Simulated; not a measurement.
# K2LaLuO4, r2SCAN: a self-consistent calculation at fixed positions

Program: an electronic-structure code (development build), plane waves with its own PAW datasets. The cell is a crystal's, with a point defect. It was generated, and needn't be a real material.

## Input

Lengths are in Å, energies in eV and positions fractional. Keys for the starting density, mixing and convergence are left out.

```yaml
crystal:
  lattice:
    - [5.302394, 3.036537, -0.012843]
    - [-1.788593, 3.073132, 0.015716]
    - [-1.802098, 1.04717, 5.993883]
  atoms:
    - { symbol: K, position: [0.982398, 0.003916, 0.011427] }
    - { symbol: K, position: [0.500112, 0.505889, 0.998931] }
    - { symbol: La, position: [0.253176, 0.299548, 0.493154] }
    - { symbol: Lu, position: [0.713515, 0.765692, 0.476705] }
    - { symbol: O, position: [0.124354, 0.601119, 0.7195] }
    - { symbol: O, position: [0.649859, 0.081157, 0.728037] }
    - { symbol: O, position: [0.389753, 0.849608, 0.273132] }
    - { symbol: O, position: [0.886087, 0.420818, 0.273754] }
kpoints:
  mp_grid: { grid: [3, 5, 3], shift: [0.0, 0.5, 0.5] }
magnetization:
  spin_polarized: false
scf:
  occupations: { method: fermi_dirac }
  lower_state_search: "off"
hamiltonian:
  pseudopotentials: { kind: paw }
  xc: r2scan
total_charge: 1
basis:
  ecutwfc: 500
```

## Result

- Free energy: -26386.6639 eV per cell, -3298.3330 eV per atom (its zero depends on the PAW datasets)
- Energy extrapolated to zero smearing: -26386.5446 eV per cell
- Valence electrons: 77
- k-points at the start of the run: 23
- Spin: not polarised

Electrons near each atom are the smooth valence density's integral over a sphere (radii in Å: K 1.40, La 1.40, Lu 1.40, O 0.95). The spheres may overlap, only waves up to 11 Å⁻¹ are summed, and the values aren't ionic charges.

| Atom | Electrons |
|---|---|
| K 1 | 7.96 |
| K 2 | 7.93 |
| La 3 | 8.28 |
| Lu 4 | 22.80 |
| O 5 | 5.56 |
| O 6 | 5.58 |
| O 7 | 5.69 |
| O 8 | 5.60 |

Long-wave Fourier components of the smooth valence density, as its integral over the cell times exp(-iG·r), in electrons:

| h k l | d, Å | Re | Im |
|---|---|---|---|
| 1 0 0 | 6.019 | -4.59 | 15.0 |
| 0 0 1 | 5.984 | -18.5 | -4.08 |
| 1 0 -1 | 4.663 | 2.28 | -13.1 |
| 1 0 1 | 3.920 | 6.24 | -11.3 |
| 0 1 1 | 3.417 | 3.73 | -12.6 |
| 0 1 0 | 3.400 | -0.78 | 15.8 |
| 1 -1 -1 | 3.043 | -5.60 | -3.64 |
| 1 1 0 | 3.017 | -13.3 | -0.54 |
| 2 0 0 | 3.010 | -9.24 | -6.18 |
| 0 0 2 | 2.992 | 13.3 | 4.37 |
| 1 -1 0 | 2.907 | 12.3 | 10.0 |
| 1 1 1 | 2.905 | 12.9 | 3.31 |
| 2 0 -1 | 2.896 | 12.1 | 9.13 |
| 1 0 -2 | 2.884 | 0.42 | 14.2 |

This state isn't known to be the ground state.
